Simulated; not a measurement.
# Rb2Li2Cr2O8, PBE: a self-consistent calculation at fixed positions

Program: an electronic-structure code (development build), plane waves with its own PAW datasets. The cell is disordered. It was generated, and needn't be a real material.

## Input

Lengths are in Å, energies in eV and positions fractional. Keys for the starting density, mixing and convergence are left out.

```yaml
crystal:
  lattice:
    - [6.490132, 0.492083, 0.076716]
    - [-0.137061, 6.582789, 0.105836]
    - [-0.479483, 0.85631, 5.675978]
  atoms:
    - { symbol: Rb, position: [0.386258, 0.805067, 0.488794] }
    - { symbol: Rb, position: [0.865198, 0.129917, 0.428875] }
    - { symbol: Li, position: [0.767992, 0.425171, 0.910549] }
    - { symbol: Li, position: [0.805761, 0.632596, 0.275813] }
    - { symbol: Cr, position: [0.613845, 0.963075, 0.96887] }
    - { symbol: Cr, position: [0.125804, 0.62375, 0.95678] }
    - { symbol: O, position: [0.257837, 0.001415, 0.013138] }
    - { symbol: O, position: [0.312999, 0.160054, 0.721723] }
    - { symbol: O, position: [0.861523, 0.699446, 0.649464] }
    - { symbol: O, position: [0.438249, 0.399686, 0.769407] }
    - { symbol: O, position: [0.976696, 0.93616, 0.035427] }
    - { symbol: O, position: [0.215162, 0.3036, 0.199641] }
    - { symbol: O, position: [0.037241, 0.196869, 0.880491] }
    - { symbol: O, position: [0.449555, 0.499072, 0.144406] }
kpoints:
  mp_grid: { grid: [3, 3, 3], shift: [0.0, 0.0, 0.0] }
magnetization:
  spin_polarized: false
scf:
  occupations: { method: fermi_dirac }
  lower_state_search: "off"
hamiltonian:
  pseudopotentials: { kind: paw }
  xc: pbe
basis:
  ecutwfc: 420
```

## Result

- Free energy: -18212.2514 eV per cell, -1300.8751 eV per atom (its zero depends on the PAW datasets)
- Energy extrapolated to zero smearing: -18211.8489 eV per cell
- Valence electrons: 100
- k-points at the start of the run: 14
- Spin: not polarised

Electrons near each atom are the smooth valence density's integral over a sphere (radii in Å: Rb 1.40, Li 1.40, Cr 1.40, O 0.95). The spheres may overlap, only waves up to 11 Å⁻¹ are summed, and the values aren't ionic charges.

| Atom | Electrons |
|---|---|
| Rb 1 | 7.48 |
| Rb 2 | 7.48 |
| Li 3 | 2.61 |
| Li 4 | 2.50 |
| Cr 5 | 12.65 |
| Cr 6 | 12.62 |
| O 7 | 5.30 |
| O 8 | 5.24 |
| O 9 | 5.41 |
| O 10 | 5.28 |
| O 11 | 5.38 |
| O 12 | 5.24 |
| O 13 | 5.29 |
| O 14 | 5.29 |

Long-wave Fourier components of the smooth valence density, as the integral over the cell of the density times exp(-iG·r), in electrons:

| h k l | d, Å | Re | Im |
|---|---|---|---|
| 1 0 0 | 6.483 | 2.71 | -11.5 |
| 0 1 0 | 6.479 | 8.47 | 2.75 |
| 0 0 1 | 5.666 | 28.5 | 8.96 |
| 1 1 0 | 4.742 | -5.98 | 8.50 |
| 0 1 1 | 4.678 | 3.47 | 2.58 |
| 1 -1 0 | 4.439 | 4.42 | 6.75 |
| 1 0 -1 | 4.423 | 2.96 | -8.37 |
| 1 0 1 | 4.125 | 4.42 | -8.69 |
| 0 1 -1 | 3.946 | 2.88 | 0.56 |
| 1 -1 -1 | 3.812 | -11.9 | 4.17 |
| 1 1 1 | 3.775 | -8.81 | 5.35 |
| 1 1 -1 | 3.513 | -1.87 | 19.5 |
| 1 -1 1 | 3.244 | 4.68 | -0.07 |
| 2 0 0 | 3.242 | 1.16 | 3.20 |

This state isn't known to be the ground state. Spin polarisation was switched off, and a magnetic state may lie much lower.
